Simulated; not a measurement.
# Gd2Zn6Ge3Sn, PBE: a self-consistent calculation at fixed positions

Program: an electronic-structure code (development build), plane waves with its own PAW datasets. The cell is a crystal's, with a point defect. It was generated, and needn't be a real material.

## Input

Lengths are in Å, energies in eV and positions fractional. Keys for the starting density, mixing and convergence are left out.

```yaml
crystal:
  lattice:
    - [4.019769, 6.881639, -0.053703]
    - [-3.981156, 6.859346, -0.01296]
    - [-0.021619, -0.020423, 4.193888]
  atoms:
    - { symbol: Gd, position: [0.340201, 0.328486, 0.000553] }
    - { symbol: Gd, position: [0.698904, 0.640744, 0.963357] }
    - { symbol: Zn, position: [0.701055, 0.299535, 0.497505] }
    - { symbol: Zn, position: [0.263948, 0.014285, 0.528738] }
    - { symbol: Zn, position: [0.003335, 0.72213, 0.48701] }
    - { symbol: Ge, position: [0.380541, 0.648047, 0.486735] }
    - { symbol: Ge, position: [0.642774, 0.983324, 0.551219] }
    - { symbol: Ge, position: [0.004792, 0.390521, 0.470467] }
    - { symbol: Zn, position: [0.200475, 0.838388, 0.986173] }
    - { symbol: Zn, position: [0.820141, 0.988711, 0.053154] }
    - { symbol: Zn, position: [0.992805, 0.202617, 0.039423] }
    - { symbol: Sn, position: [0.944391, 0.019328, 0.589832] }
kpoints:
  mp_grid: { grid: [3, 3, 4], shift: [0.5, 0.5, 0.0] }
magnetization:
  spin_polarized: false
scf:
  occupations: { method: fermi_dirac }
  lower_state_search: "off"
hamiltonian:
  pseudopotentials: { kind: paw }
  xc: pbe
basis:
  ecutwfc: 420
```

## Result

- Free energy: -57470.3592 eV per cell, -4789.1966 eV per atom (its zero depends on the PAW datasets)
- Energy extrapolated to zero smearing: -57469.4556 eV per cell
- Valence electrons: 164
- k-points at the start of the run: 19
- Spin: not polarised

Electrons near each atom are the smooth valence density's integral over a sphere (radii in Å: Gd 1.40, Zn 1.40, Ge 1.40, Sn 1.40). The spheres may overlap, only waves up to 11 Å⁻¹ are summed, and the values aren't ionic charges.

| Atom | Electrons |
|---|---|
| Gd 1 | 15.75 |
| Gd 2 | 15.82 |
| Zn 3 | 11.61 |
| Zn 4 | 11.37 |
| Zn 5 | 11.65 |
| Ge 6 | 12.98 |
| Ge 7 | 13.07 |
| Ge 8 | 13.03 |
| Zn 9 | 11.56 |
| Zn 10 | 11.88 |
| Zn 11 | 11.57 |
| Sn 12 | 13.34 |

Long-wave Fourier components of the smooth valence density, as its integral over the cell times exp(-iG·r), in electrons:

| h k l | d, Å | Re | Im |
|---|---|---|---|
| 1 0 0 | 6.931 | 19.5 | 6.09 |
| 0 1 0 | 6.897 | 15.6 | -0.72 |
| 1 1 0 | 6.870 | 15.1 | -0.60 |
| 0 0 1 | 4.194 | -16.6 | 5.10 |
| 1 -1 0 | 4.000 | 9.31 | 12.5 |
| 2 1 0 | 3.984 | -1.80 | -12.2 |
| 1 2 0 | 3.965 | 11.8 | 19.3 |
| 1 0 -1 | 3.610 | -1.82 | 1.62 |
| 1 1 -1 | 3.595 | -6.83 | -3.10 |
| 0 1 1 | 3.590 | -9.36 | 4.14 |
| 0 1 -1 | 3.577 | -0.69 | -10.3 |
| 1 0 1 | 3.566 | -6.35 | -5.82 |
| 1 1 1 | 3.564 | -5.24 | -2.41 |
| 2 0 0 | 3.465 | -9.97 | 7.62 |

This state isn't known to be the ground state.
